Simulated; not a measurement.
# Si2Ir2Dy, PBE: a self-consistent calculation at fixed positions

Program: an electronic-structure code (development build), plane waves with its own PAW datasets. The cell is a known structure type with other elements put in, at an estimated volume. It was generated, and needn't be a real material.

## Input

Lengths are in Å, energies in eV and positions fractional. Keys for the starting density, mixing and convergence are left out.

```yaml
crystal:
  lattice:
    - [0.0, 4.0816614, 0.0]
    - [4.0816614, 0.0, 0.0]
    - [2.0408307, 2.0408307, -5.0554114]
  atoms:
    - { symbol: Si, position: [0.38, 0.38, 0.24], spin: 0.0 }
    - { symbol: Si, position: [0.62, 0.62, 0.76], spin: 0.0 }
    - { symbol: Ir, position: [0.75, 0.25, 0.5], spin: 1.0 }
    - { symbol: Ir, position: [0.25, 0.75, 0.5], spin: 1.0 }
    - { symbol: Dy, position: [0.0, 0.0, 0.0], spin: 5.0 }
kpoints:
  mp_grid: { grid: [5, 5, 4], shift: [0.0, 0.0, 0.0] }
magnetization:
  spin_polarized: true
  magnetic_field: 106.43
scf:
  occupations: { method: fermi_dirac }
hamiltonian:
  pseudopotentials: { kind: paw }
  xc: pbe
basis:
  ecutwfc: 420
```

## Result

- Free energy: -35752.9503 eV per cell, -7150.5901 eV per atom (its zero depends on the PAW datasets)
- Energy extrapolated to zero smearing: -35752.8668 eV per cell
- Valence electrons: 62
- k-points at the start of the run: 51 (the crystal's symmetry wasn't imposed)
- Spin: collinear
- Total spin moment of the cell: about 4.7 μB

Electrons near each atom are the smooth valence density's integral over a sphere (radii in Å: Si 1.40, Ir 1.40, Dy 1.40). The spheres may overlap, only waves up to 11 Å⁻¹ are summed, and the values aren't ionic charges. The spin moments are the program's own, from other spheres that don't overlap.

| Atom | Electrons | Spin moment, μB |
|---|---|---|
| Si 1 | 3.97 | 0.00 |
| Si 2 | 3.97 | 0.00 |
| Ir 3 | 16.22 | 0.01 |
| Ir 4 | 16.22 | 0.01 |
| Dy 5 | 17.80 | 4.68 |

Long-wave Fourier components of the smooth valence density, as its integral over the cell times exp(-iG·r), in electrons:

| h k l | d, Å | Re | Im |
|---|---|---|---|
| 0 0 1 | 5.055 | -11.1 | 0.00 |
| 0 1 0 | 3.785 | 11.9 | 0.00 |
| 0 1 1 | 3.785 | 11.9 | 0.00 |
| 1 0 0 | 3.785 | 11.9 | 0.00 |
| 1 0 1 | 3.785 | 11.9 | 0.00 |
| 1 1 1 | 2.886 | -5.05 | 0.00 |
| 1 -1 0 | 2.886 | -5.05 | 0.00 |
| 0 1 2 | 2.599 | 12.1 | 0.00 |
| 0 1 -1 | 2.599 | 12.1 | 0.00 |
| 1 0 2 | 2.599 | 12.1 | 0.00 |
| 1 0 -1 | 2.599 | 12.1 | 0.00 |
| 0 0 2 | 2.528 | 26.0 | 0.00 |
| 1 1 0 | 2.506 | 27.1 | 0.00 |
| 1 1 2 | 2.506 | 27.1 | 0.00 |

This state isn't known to be the ground state. An open f shell has many self-consistent states, and a run often ends in a higher one.
